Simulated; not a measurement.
# BiF4, LDA: a self-consistent calculation at fixed positions

Program: an electronic-structure code (development build), plane waves with its own PAW datasets. The system is an isolated atom, molecule or cluster in a periodic box.

## Input

Lengths are in Å, energies in eV and positions fractional. Keys for the starting density, mixing and convergence are left out.

```yaml
crystal:
  lattice:
    - [12.164163, 0.0, 0.0]
    - [0.0, 12.252012, 0.0]
    - [0.0, 0.0, 12.253807]
  atoms:
    - { symbol: Bi, position: [0.486071736, 0.520443737, 0.479811716] }
    - { symbol: F, position: [0.617545711, 0.51696783, 0.379656424] }
    - { symbol: F, position: [0.429482787, 0.379712042, 0.482449325] }
    - { symbol: F, position: [0.382454289, 0.620287958, 0.417408201] }
    - { symbol: F, position: [0.540422339, 0.558669835, 0.620343576] }
kpoints:
  mp_grid: { grid: [1, 1, 1], shift: [0.0, 0.0, 0.0] }
magnetization:
  spin_polarized: false
scf:
  occupations: { method: cold, width: 0.0198 }
  lower_state_search: "off"
hamiltonian:
  pseudopotentials: { kind: paw }
  xc: lda
total_charge: 1
basis:
  ecutwfc: 420
```

## Result

- Free energy: -15247.8348 eV per cell, -3049.5670 eV per atom (its zero depends on the PAW datasets)
- Energy extrapolated to zero smearing: -15247.8348 eV per cell
- Valence electrons: 42
- k-points at the start of the run: 1
- Spin: not polarised

Electrons near each atom are the smooth valence density's integral over a sphere (radii in Å: Bi 1.40, F 0.96). The spheres may overlap, only waves up to 11 Å⁻¹ are summed, and the values aren't ionic charges.

| Atom | Electrons |
|---|---|
| Bi 1 | 13.36 |
| F 2 | 6.55 |
| F 3 | 6.65 |
| F 4 | 6.60 |
| F 5 | 6.61 |

Long-wave Fourier components of the smooth valence density, as its integral over the cell times exp(-iG·r), in electrons:

| h k l | d, Å | Re | Im |
|---|---|---|---|
| 0 0 1 | 12.254 | -36.1 | -5.91 |
| 0 1 0 | 12.252 | -36.6 | 4.93 |
| 1 0 0 | 12.164 | -36.4 | -2.35 |
| 0 1 1 | 8.664 | 32.2 | 1.58 |
| 0 1 -1 | 8.664 | 30.5 | -8.27 |
| 1 0 1 | 8.633 | 30.8 | 7.11 |
| 1 0 -1 | 8.633 | 32.3 | -0.36 |
| 1 1 0 | 8.632 | 32.1 | -3.40 |
| 1 -1 0 | 8.632 | 31.7 | 4.14 |
| 1 1 1 | 7.057 | -27.8 | -3.57 |
| 1 1 -1 | 7.057 | -27.4 | 5.39 |
| 1 -1 1 | 7.057 | -27.3 | -5.64 |
| 1 -1 -1 | 7.057 | -27.6 | -2.37 |
| 0 0 2 | 6.127 | 22.0 | 10.1 |

This state isn't known to be the ground state.
